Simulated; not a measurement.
# Y2Zn2, a composed functional: a self-consistent calculation at fixed positions

Program: an electronic-structure code (development build), plane waves with its own PAW datasets. The cell is strained, with displaced atoms. It was generated, and needn't be a real material.

## Input

Lengths are in Å, energies in eV and positions fractional. Keys for the starting density, mixing and convergence are left out.

```yaml
crystal:
  lattice:
    - [3.581446, -0.044929, -3.607913]
    - [-0.031326, 3.597061, 0.013602]
    - [3.544719, -0.017724, 3.571187]
  atoms:
    - { symbol: "Y", position: [0.004187, 0.010687, 0.012031] }
    - { symbol: "Y", position: [0.469986, 0.996288, 0.506769] }
    - { symbol: Zn, position: [0.984097, 0.528217, 0.53709] }
    - { symbol: Zn, position: [0.515844, 0.476082, 0.988536] }
kpoints:
  mp_grid: { grid: [2, 3, 2], shift: [0, 0, 0] }
magnetization:
  spin_polarized: false
scf:
  occupations: { method: methfessel_paxton, width: 0.205 }
hamiltonian:
  pseudopotentials: { kind: paw }
  xc: { preset: r2scan0, exx: 0.055 }
basis:
  ecutwfc: 500
```

## Result

The hybrid ran on the mesh above. Its free energy and density were then corrected to a 4×5×4 mesh, by adding the change that an r2SCAN run showed between the two meshes.

- Free energy: -14371.3980 eV per cell, -3592.8495 eV per atom (its zero depends on the PAW datasets)
- Valence electrons: 46
- k-points at the start of the run: 8
- Spin: not polarised

Electrons near each atom are the smooth valence density's integral over a sphere (radii in Å: Y 1.40, Zn 1.40). The spheres may overlap, only waves up to 11 Å⁻¹ are summed, and the values aren't ionic charges.

| Atom | Electrons |
|---|---|
| Y 1 | 8.83 |
| Y 2 | 8.83 |
| Zn 3 | 11.27 |
| Zn 4 | 11.26 |

Long-wave Fourier components of the smooth valence density, as its integral over the cell times exp(-iG·r), in electrons:

| h k l | d, Å | Re | Im |
|---|---|---|---|
| 1 0 0 | 5.083 | 0.14 | 0.37 |
| 0 0 1 | 5.032 | 0.24 | 2.91 |
| 0 1 0 | 3.597 | -5.90 | -0.03 |
| 1 0 -1 | 3.589 | -5.66 | 0.29 |
| 1 0 1 | 3.562 | -6.15 | 1.77 |
| 1 -1 0 | 2.961 | 0.12 | -4.99 |
| 0 1 -1 | 2.936 | 0.02 | -0.52 |
| 0 1 1 | 2.916 | -0.54 | -5.76 |
| 1 1 0 | 2.912 | 0.10 | -0.40 |
| 1 -1 1 | 2.553 | 23.5 | -0.65 |
| 1 -1 -1 | 2.550 | 22.2 | 2.67 |
| 2 0 0 | 2.542 | 23.0 | 1.32 |
| 1 1 -1 | 2.531 | 23.3 | 1.99 |
| 0 0 2 | 2.516 | 22.4 | -3.29 |

This state isn't known to be the ground state.
